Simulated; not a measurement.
# FeO3Ba, PBE: a self-consistent calculation at fixed positions

Program: an electronic-structure code (development build), plane waves with its own PAW datasets. The cell matches entry 4124844 of the Crystallography Open Database, at 0.972 times its volume per atom.

## Input

Lengths are in Å, energies in eV and positions fractional. Keys for the starting density, mixing and convergence are left out.

```yaml
crystal:
  lattice:
    - [3.981377, 0.0, 0.0]
    - [0.0, 3.981377, 0.0]
    - [0.0, 0.0, 3.981377]
  atoms:
    - { symbol: Fe, position: [0.5, 0.5, 0.5] }
    - { symbol: O, position: [0.5, 0.5, 0.0] }
    - { symbol: O, position: [0.0, 0.5, 0.5] }
    - { symbol: O, position: [0.5, 0.0, 0.5] }
    - { symbol: Ba, position: [0.0, 0.0, 0.0] }
kpoints:
  mp_grid: { grid: [5, 5, 5], shift: [0.5, 0.5, 0.5] }
magnetization:
  spin_polarized: false
scf:
  occupations: { method: gaussian, width: 0.1817 }
  lower_state_search: "off"
hamiltonian:
  pseudopotentials: { kind: paw }
  xc: pbe
basis:
  ecutwfc: 420
```

## Result

- Free energy: -12133.3824 eV per cell, -2426.6765 eV per atom (its zero depends on the PAW datasets)
- Energy extrapolated to zero smearing: -12133.3157 eV per cell
- Valence electrons: 44
- k-points at the start of the run: 10
- Spin: not polarised

Electrons near each atom are the smooth valence density's integral over a sphere (radii in Å: Fe 1.40, O 0.95, Ba 1.40). The spheres may overlap, only waves up to 11 Å⁻¹ are summed, and the values aren't ionic charges.

| Atom | Electrons |
|---|---|
| Fe 1 | 16.15 |
| O 2 | 5.60 |
| O 3 | 5.60 |
| O 4 | 5.60 |
| Ba 5 | 7.43 |

Long-wave Fourier components of the smooth valence density, as its integral over the cell times exp(-iG·r), in electrons:

| h k l | d, Å | Re | Im |
|---|---|---|---|
| 0 0 1 | 3.981 | -12.7 | 0.00 |
| 0 1 0 | 3.981 | -12.7 | 0.00 |
| 1 0 0 | 3.981 | -12.7 | 0.00 |
| 0 1 1 | 2.815 | 9.57 | 0.00 |
| 0 1 -1 | 2.815 | 9.57 | 0.00 |
| 1 0 1 | 2.815 | 9.57 | 0.00 |
| 1 0 -1 | 2.815 | 9.57 | 0.00 |
| 1 1 0 | 2.815 | 9.57 | 0.00 |
| 1 -1 0 | 2.815 | 9.57 | 0.00 |
| 1 1 1 | 2.299 | 3.00 | 0.00 |
| 1 1 -1 | 2.299 | 3.00 | 0.00 |
| 1 -1 1 | 2.299 | 3.00 | 0.00 |
| 1 -1 -1 | 2.299 | 3.00 | 0.00 |
| 0 0 2 | 1.991 | 18.1 | 0.00 |

This state isn't known to be the ground state.
